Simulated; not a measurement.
# SO2Yb2, r2SCAN +U: a self-consistent calculation at fixed positions

Program: an electronic-structure code (development build), plane waves with its own PAW datasets. The cell is a known structure type with other elements put in, then strained and with its atoms displaced. It was generated, and needn't be a real material.

## Input

Lengths are in Å, energies in eV and positions fractional. Keys for the starting density, mixing and convergence are left out.

```yaml
crystal:
  lattice:
    - [1.827352, 3.162989, -0.008287]
    - [-1.820061, 3.158779, 0.001675]
    - [-0.017739, -0.006798, 6.56431]
  atoms:
    - { symbol: S, position: [0.002061, 0.983786, 0.006032] }
    - { symbol: O, position: [0.344961, 0.330478, 0.623377] }
    - { symbol: O, position: [0.689787, 0.659467, 0.381892] }
    - { symbol: Yb, position: [0.340738, 0.328298, 0.29015] }
    - { symbol: Yb, position: [0.669522, 0.659591, 0.714338] }
kpoints:
  mp_grid: { grid: [6, 6, 3], shift: [0.0, 0.5, 0.0] }
magnetization:
  spin_polarized: false
scf:
  occupations: { method: fermi_dirac }
hamiltonian:
  pseudopotentials: { kind: paw }
  xc: r2scan
  hubbard:
    projectors: all-electron-ortho-atomic
    sites: [{ species: Yb, l: f, u: 6.89, j: 0.91 }]
basis:
  ecutwfc: 500
```

## Result

- Free energy: -29660.7122 eV per cell, -5932.1424 eV per atom (its zero depends on the PAW datasets)
- Energy extrapolated to zero smearing: -29660.5856 eV per cell
- Valence electrons: 66
- k-points at the start of the run: 54
- Spin: not polarised

Electrons near each atom are the smooth valence density's integral over a sphere (radii in Å: S 1.32, O 0.95, Yb 1.40). The spheres may overlap, only waves up to 11 Å⁻¹ are summed, and the values aren't ionic charges.

| Atom | Electrons |
|---|---|
| S 1 | 5.38 |
| O 2 | 5.79 |
| O 3 | 5.78 |
| Yb 4 | 22.32 |
| Yb 5 | 22.31 |

Eigenvalues of the Hubbard occupation matrices (for one spin):

- Yb 4 4f: 0.74 0.99 0.99 0.99 1.00 1.00 1.00
- Yb 5 4f: 0.74 0.99 0.99 0.99 1.00 1.00 1.00

Long-wave Fourier components of the smooth valence density, as the integral over the cell of the density times exp(-iG·r), in electrons:

| h k l | d, Å | Re | Im |
|---|---|---|---|
| 0 0 1 | 6.564 | -13.4 | 0.09 |
| 0 0 2 | 3.282 | -27.1 | 0.61 |
| 1 0 0 | 3.162 | -18.9 | 1.02 |
| 1 1 0 | 3.161 | -18.4 | 0.56 |
| 0 1 0 | 3.156 | -19.1 | -0.51 |
| 1 0 -1 | 2.855 | 30.6 | -0.28 |
| 1 1 -1 | 2.850 | -12.5 | -0.68 |
| 0 1 1 | 2.849 | -11.9 | -0.27 |
| 1 1 1 | 2.846 | 31.3 | 0.03 |
| 1 0 1 | 2.843 | -11.9 | -0.13 |
| 0 1 -1 | 2.840 | 30.9 | 1.83 |
| 1 0 -2 | 2.284 | 9.22 | -0.40 |
| 0 1 2 | 2.279 | 17.7 | 0.27 |
| 1 1 -2 | 2.279 | 17.3 | 1.27 |

This state isn't known to be the ground state.
